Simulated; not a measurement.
# Ba2YbTaO6, PBE +U: a self-consistent calculation at fixed positions

Program: an electronic-structure code (development build), plane waves with its own PAW datasets. The cell is a slab in vacuum. It was generated, and needn't be a real material.

## Input

Lengths are in Å, energies in eV and positions fractional. Keys for the starting density, mixing and convergence are left out.

```yaml
crystal:
  lattice:
    - [5.888601, 0.0, 0.0]
    - [-2.943904, -5.225462, 0.0]
    - [0.0, 0.0, 17.842685]
  atoms:
    - { symbol: Ba, position: [0.377614, 0.645909, 0.098466] }
    - { symbol: Ba, position: [0.079248, 0.010277, 0.239317] }
    - { symbol: Yb, position: [0.721508, 0.345512, 0.174365], spin: 1.0 }
    - { symbol: Ta, position: [0.04049, 0.952953, 0.033786] }
    - { symbol: O, position: [0.37524, 0.143918, 0.098308] }
    - { symbol: O, position: [0.896136, 0.136534, 0.098745] }
    - { symbol: O, position: [0.093376, 0.540976, 0.245871] }
    - { symbol: O, position: [0.562124, 0.518706, 0.251234] }
    - { symbol: O, position: [0.566696, 0.985979, 0.235698] }
    - { symbol: O, position: [0.892625, 0.662928, 0.101357] }
kpoints:
  mp_grid: { grid: [4, 4, 1], shift: [0.0, 0.0, 0.0] }
magnetization:
  spin_polarized: true
scf:
  occupations: { method: fermi_dirac }
hamiltonian:
  pseudopotentials: { kind: paw }
  xc: pbe
  hubbard:
    projectors: all-electron-ortho-atomic
    sites: [{ species: Yb, l: f, u_eff: 2.15 }]
basis:
  ecutwfc: 420
```

## Result

- Free energy: -39032.1685 eV per cell, -3903.2169 eV per atom (its zero depends on the PAW datasets)
- Energy extrapolated to zero smearing: -39032.0726 eV per cell
- Valence electrons: 93
- k-points at the start of the run: 10
- Spin: collinear
- Total spin moment of the cell: about 1.1 μB

Electrons near each atom are the smooth valence density's integral over a sphere (radii in Å: Ba 1.40, Yb 1.40, Ta 1.40, O 0.95). The spheres may overlap, only waves up to 11 Å⁻¹ are summed, and the values aren't ionic charges. The spin moments are the program's own, from other spheres that don't overlap.

| Atom | Electrons | Spin moment, μB |
|---|---|---|
| Ba 1 | 7.34 | -0.02 |
| Ba 2 | 7.32 | -0.01 |
| Yb 3 | 22.34 | 0.69 |
| Ta 4 | 11.22 | -0.24 |
| O 5 | 5.60 | 0.00 |
| O 6 | 5.58 | 0.00 |
| O 7 | 5.39 | 0.61 |
| O 8 | 5.42 | 0.55 |
| O 9 | 5.44 | 0.52 |
| O 10 | 5.70 | 0.02 |

Eigenvalues of the Hubbard occupation matrices (spin up; spin down):

- Yb 3 4f: 0.99 0.99 0.99 1.00 1.00 1.00 1.00; 0.43 0.94 0.97 0.99 0.99 0.99 1.00

Long-wave Fourier components of the smooth valence density, as the integral over the cell of the density times exp(-iG·r), in electrons:

| h k l | d, Å | Re | Im |
|---|---|---|---|
| 0 0 1 | 17.843 | 46.7 | -67.3 |
| 0 0 2 | 8.921 | -20.5 | -50.4 |
| 0 0 3 | 5.948 | -23.1 | -2.20 |
| 0 1 0 | 5.226 | -0.84 | -10.5 |
| 1 0 0 | 5.130 | 5.90 | 14.4 |
| 1 -1 0 | 5.130 | -4.32 | -18.2 |
| 0 1 1 | 5.015 | -6.33 | 3.29 |
| 0 1 -1 | 5.015 | 16.4 | -11.2 |
| 1 0 1 | 4.931 | 22.3 | 6.69 |
| 1 0 -1 | 4.931 | -6.96 | 4.23 |
| 1 -1 1 | 4.930 | -10.9 | -1.01 |
| 1 -1 -1 | 4.930 | 14.8 | -20.3 |
| 0 1 2 | 4.509 | 3.01 | 13.1 |
| 0 1 -2 | 4.509 | 25.4 | 6.46 |

This state isn't known to be the ground state.
